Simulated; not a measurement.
# Tb2Te6, r2SCAN: a self-consistent calculation at fixed positions

Program: an electronic-structure code (development build), plane waves with its own PAW datasets. The cell is a known structure type with other elements put in, at an estimated volume. It was generated, and needn't be a real material.

## Input

Lengths are in Å, energies in eV and positions fractional. Keys for the starting density, mixing and convergence are left out.

```yaml
crystal:
  lattice:
    - [4.252594, 0.0, 0.0]
    - [2.126297, -12.564798, 0.0]
    - [0.0, 0.0, -4.254085]
  atoms:
    - { symbol: Tb, position: [0.3298, 0.3404, 0.25] }
    - { symbol: Tb, position: [0.6702, 0.6596, 0.75] }
    - { symbol: Te, position: [0.20566, 0.58868, 0.25] }
    - { symbol: Te, position: [0.79434, 0.41132, 0.75] }
    - { symbol: Te, position: [0.92803, 0.14394, 0.25] }
    - { symbol: Te, position: [0.07197, 0.85606, 0.75] }
    - { symbol: Te, position: [0.42816, 0.14368, 0.75] }
    - { symbol: Te, position: [0.57184, 0.85632, 0.25] }
kpoints:
  mp_grid: { grid: [4, 2, 4], shift: [0.5, 0.0, 0.5] }
magnetization:
  spin_polarized: false
scf:
  occupations: { method: fermi_dirac }
  lower_state_search: standard
hamiltonian:
  pseudopotentials: { kind: paw }
  xc: r2scan
basis:
  ecutwfc: 500
```

## Result

- Free energy: -61879.9036 eV per cell, -7734.9879 eV per atom (its zero depends on the PAW datasets)
- Energy extrapolated to zero smearing: -61879.8454 eV per cell
- Valence electrons: 134
- k-points at the start of the run: 8
- Spin: not polarised

Electrons near each atom are the smooth valence density's integral over a sphere (radii in Å: Tb 1.40, Te 1.40). The spheres may overlap, only waves up to 11 Å⁻¹ are summed, and the values aren't ionic charges.

| Atom | Electrons |
|---|---|
| Tb 1 | 16.76 |
| Tb 2 | 16.76 |
| Te 3 | 14.26 |
| Te 4 | 14.26 |
| Te 5 | 14.10 |
| Te 6 | 14.10 |
| Te 7 | 14.10 |
| Te 8 | 14.10 |

Long-wave Fourier components of the smooth valence density, as its integral over the cell times exp(-iG·r), in electrons:

| h k l | d, Å | Re | Im |
|---|---|---|---|
| 0 1 0 | 12.565 | -7.75 | 0.00 |
| 0 2 0 | 6.282 | -14.5 | 0.00 |
| 1 0 0 | 4.193 | -7.09 | 0.00 |
| 1 1 0 | 4.193 | -7.07 | 0.00 |
| 0 3 0 | 4.188 | -12.1 | 0.00 |
| 0 1 1 | 4.029 | -11.1 | 0.00 |
| 0 1 -1 | 4.029 | 11.1 | 0.00 |
| 1 2 0 | 3.792 | 10.1 | 0.00 |
| 1 -1 0 | 3.792 | 10.1 | 0.00 |
| 0 2 1 | 3.522 | 4.11 | 0.00 |
| 0 2 -1 | 3.522 | -4.11 | 0.00 |
| 1 3 0 | 3.246 | 5.35 | 0.00 |
| 1 -2 0 | 3.246 | 5.37 | 0.00 |
| 0 4 0 | 3.141 | -61.6 | 0.00 |

This state isn't known to be the ground state.
